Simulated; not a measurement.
# Br4Au4, PBE: a self-consistent calculation at fixed positions

Program: an electronic-structure code (development build), plane waves with its own PAW datasets. The cell is strained, with displaced atoms. It was generated, and needn't be a real material.

## Input

Lengths are in Å, energies in eV and positions fractional. Keys for the starting density, mixing and convergence are left out.

```yaml
crystal:
  lattice:
    - [4.248526, 0.006527, 0.046518]
    - [0.006527, 4.277548, -0.005331]
    - [0.131518, -0.015072, 12.121681]
  atoms:
    - { symbol: Br, position: [0.267219, 0.242894, 0.166579] }
    - { symbol: Br, position: [0.272093, 0.27041, 0.647283] }
    - { symbol: Br, position: [0.74374, 0.748199, 0.346686] }
    - { symbol: Br, position: [0.800015, 0.700204, 0.853073] }
    - { symbol: Au, position: [0.920241, 0.961556, 0.011295] }
    - { symbol: Au, position: [0.490503, 0.936089, 0.502965] }
    - { symbol: Au, position: [0.464416, 0.495948, 0.995417] }
    - { symbol: Au, position: [0.981115, 0.517314, 0.516237] }
kpoints:
  mp_grid: { grid: [4, 4, 2], shift: [0.0, 0.0, 0.0] }
magnetization:
  spin_polarized: false
scf:
  occupations: { method: fermi_dirac }
  lower_state_search: "off"
hamiltonian:
  pseudopotentials: { kind: paw }
  xc: pbe
basis:
  ecutwfc: 420
```

## Result

- Free energy: -63729.7658 eV per cell, -7966.2207 eV per atom (its zero depends on the PAW datasets)
- Energy extrapolated to zero smearing: -63729.7658 eV per cell
- Valence electrons: 104
- k-points at the start of the run: 20
- Spin: not polarised

Electrons near each atom are the smooth valence density's integral over a sphere (radii in Å: Br 1.40, Au 1.40). The spheres may overlap, only waves up to 11 Å⁻¹ are summed, and the values aren't ionic charges.

| Atom | Electrons |
|---|---|
| Br 1 | 6.06 |
| Br 2 | 6.31 |
| Br 3 | 6.26 |
| Br 4 | 6.33 |
| Au 5 | 17.87 |
| Au 6 | 18.00 |
| Au 7 | 17.88 |
| Au 8 | 17.97 |

Long-wave Fourier components of the smooth valence density, as its integral over the cell times exp(-iG·r), in electrons:

| h k l | d, Å | Re | Im |
|---|---|---|---|
| 0 0 1 | 12.120 | -0.41 | 0.81 |
| 0 0 2 | 6.060 | 58.3 | -4.99 |
| 0 1 0 | 4.277 | -3.30 | 10.3 |
| 1 0 0 | 4.248 | -1.43 | 4.52 |
| 0 0 3 | 4.040 | 0.19 | 5.35 |
| 0 1 -1 | 4.037 | 0.27 | 0.47 |
| 1 0 1 | 4.036 | 0.07 | 4.27 |
| 0 1 1 | 4.030 | 0.15 | -7.84 |
| 1 0 -1 | 3.982 | -0.67 | 2.24 |
| 1 0 2 | 3.514 | -13.4 | 1.95 |
| 0 1 -2 | 3.499 | 11.3 | 11.1 |
| 0 1 2 | 3.490 | -12.9 | 8.84 |
| 1 0 -2 | 3.443 | 9.83 | 7.38 |
| 0 0 4 | 3.030 | 37.1 | -6.91 |

This state isn't known to be the ground state.
